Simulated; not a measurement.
# Na2O6N2, r2SCAN: a self-consistent calculation at fixed positions

Program: an electronic-structure code (development build), plane waves with its own PAW datasets. The cell matches entry 2310364 of the Crystallography Open Database, at 0.968 times its volume per atom.

## Input

Lengths are in Å, energies in eV and positions fractional. Keys for the starting density, mixing and convergence are left out.

```yaml
crystal:
  lattice:
    - [2.50998384, 1.4491435, 5.62829874]
    - [-2.50998384, 1.4491435, 5.62829874]
    - [0.0, -2.8982771, 5.62829874]
  atoms:
    - { symbol: Na, position: [0.0, 0.0, 0.0] }
    - { symbol: Na, position: [0.5, 0.5, 0.5] }
    - { symbol: O, position: [0.4926, 0.0074, 0.25] }
    - { symbol: O, position: [0.25, 0.4926, 0.0074] }
    - { symbol: O, position: [0.0074, 0.25, 0.4926] }
    - { symbol: O, position: [0.5074, 0.9926, 0.75] }
    - { symbol: O, position: [0.75, 0.5074, 0.9926] }
    - { symbol: O, position: [0.9926, 0.75, 0.5074] }
    - { symbol: "N", position: [0.25, 0.25, 0.25] }
    - { symbol: "N", position: [0.75, 0.75, 0.75] }
kpoints:
  mp_grid: { grid: [4, 4, 4], shift: [0.5, 0.5, 0.5] }
magnetization:
  spin_polarized: false
scf:
  occupations: { method: fermi_dirac }
  lower_state_search: "off"
hamiltonian:
  pseudopotentials: { kind: paw }
  xc: r2scan
basis:
  ecutwfc: 500
```

## Result

- Free energy: -7152.4951 eV per cell, -715.2495 eV per atom (its zero depends on the PAW datasets)
- Energy extrapolated to zero smearing: -7152.4951 eV per cell
- Valence electrons: 64
- k-points at the start of the run: 10
- Spin: not polarised

Electrons near each atom are the smooth valence density's integral over a sphere (radii in Å: Na 1.40, O 0.95, N 1.02). The spheres may overlap, only waves up to 11 Å⁻¹ are summed, and the values aren't ionic charges.

| Atom | Electrons |
|---|---|
| Na 1 | 8.33 |
| Na 2 | 8.33 |
| O 3 | 6.10 |
| O 4 | 6.10 |
| O 5 | 6.10 |
| O 6 | 6.10 |
| O 7 | 6.10 |
| O 8 | 6.10 |
| N 9 | 7.14 |
| N 10 | 7.14 |

Long-wave Fourier components of the smooth valence density, as its integral over the cell times exp(-iG·r), in electrons:

| h k l | d, Å | Re | Im |
|---|---|---|---|
| 0 1 1 | 3.865 | -3.27 | 0.00 |
| 1 0 1 | 3.865 | -3.27 | 0.00 |
| 1 1 0 | 3.865 | -3.27 | 0.00 |
| 1 1 2 | 3.029 | 28.9 | 0.00 |
| 1 2 1 | 3.029 | 28.9 | 0.00 |
| 2 1 1 | 3.029 | 28.9 | 0.00 |
| 2 2 2 | 2.814 | -18.2 | 0.00 |
| 1 -1 0 | 2.510 | 9.97 | 0.00 |
| 0 1 -1 | 2.510 | 9.97 | 0.00 |
| 1 0 -1 | 2.510 | 9.97 | 0.00 |
| 0 1 2 | 2.292 | -13.5 | 0.00 |
| 1 0 2 | 2.292 | 13.5 | 0.00 |
| 0 2 1 | 2.292 | 13.5 | 0.00 |
| 2 0 1 | 2.292 | -13.5 | 0.00 |

This state isn't known to be the ground state.
